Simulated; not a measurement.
# Rb2Sb2O4Cl2, r2SCAN: a self-consistent calculation at fixed positions

Program: an electronic-structure code (development build), plane waves with its own PAW datasets. The cell is a known structure type with other elements put in, at an estimated volume. It was generated, and needn't be a real material.

## Input

Lengths are in Å, energies in eV and positions fractional. Keys for the starting density, mixing and convergence are left out.

```yaml
crystal:
  lattice:
    - [5.839768, 0.0, 0.0]
    - [2.919884, -6.381221, 0.0]
    - [0.0, 0.0, -5.678218]
  atoms:
    - { symbol: Rb, position: [0.3812, 0.2376, 0.75] }
    - { symbol: Rb, position: [0.6188, 0.7624, 0.25] }
    - { symbol: Sb, position: [0.0795, 0.841, 0.75] }
    - { symbol: Sb, position: [0.9205, 0.159, 0.25] }
    - { symbol: O, position: [0.2183, 0.0, 0.0] }
    - { symbol: O, position: [0.7817, 0.0, 0.5] }
    - { symbol: O, position: [0.7817, 0.0, 0.0] }
    - { symbol: O, position: [0.2183, 0.0, 0.5] }
    - { symbol: Cl, position: [0.7458, 0.5084, 0.75] }
    - { symbol: Cl, position: [0.2542, 0.4916, 0.25] }
kpoints:
  mp_grid: { grid: [4, 3, 3], shift: [0.5, 0.5, 0.0] }
magnetization:
  spin_polarized: false
scf:
  occupations: { method: fermi_dirac, width: 0.0163 }
  lower_state_search: "off"
hamiltonian:
  pseudopotentials: { kind: paw }
  xc: r2scan
basis:
  ecutwfc: 500
```

## Result

- Free energy: -23997.6604 eV per cell, -2399.7660 eV per atom (its zero depends on the PAW datasets)
- Energy extrapolated to zero smearing: -23997.6571 eV per cell
- Valence electrons: 86
- k-points at the start of the run: 12
- Spin: not polarised

Electrons near each atom are the smooth valence density's integral over a sphere (radii in Å: Rb 1.40, Sb 1.40, O 0.95, Cl 1.28). The spheres may overlap, only waves up to 11 Å⁻¹ are summed, and the values aren't ionic charges.

| Atom | Electrons |
|---|---|
| Rb 1 | 7.54 |
| Rb 2 | 7.54 |
| Sb 3 | 12.89 |
| Sb 4 | 12.89 |
| O 5 | 5.60 |
| O 6 | 5.60 |
| O 7 | 5.60 |
| O 8 | 5.60 |
| Cl 9 | 6.15 |
| Cl 10 | 6.15 |

Long-wave Fourier components of the smooth valence density, as its integral over the cell times exp(-iG·r), in electrons:

| h k l | d, Å | Re | Im |
|---|---|---|---|
| 0 1 0 | 6.381 | 25.6 | 0.00 |
| 1 0 0 | 5.310 | 15.1 | 0.00 |
| 1 1 0 | 5.310 | 15.1 | 0.00 |
| 0 1 1 | 4.242 | -6.89 | 0.00 |
| 0 1 -1 | 4.242 | 6.89 | 0.00 |
| 1 0 1 | 3.878 | 7.95 | 0.00 |
| 1 0 -1 | 3.878 | -7.95 | 0.00 |
| 1 1 1 | 3.878 | -7.95 | 0.00 |
| 1 1 -1 | 3.878 | 7.95 | 0.00 |
| 1 2 0 | 3.438 | 11.9 | 0.00 |
| 1 -1 0 | 3.438 | 11.9 | 0.00 |
| 0 2 0 | 3.191 | 9.75 | 0.00 |
| 1 2 1 | 2.941 | -30.4 | 0.00 |
| 1 2 -1 | 2.941 | 30.4 | 0.00 |

This state isn't known to be the ground state.
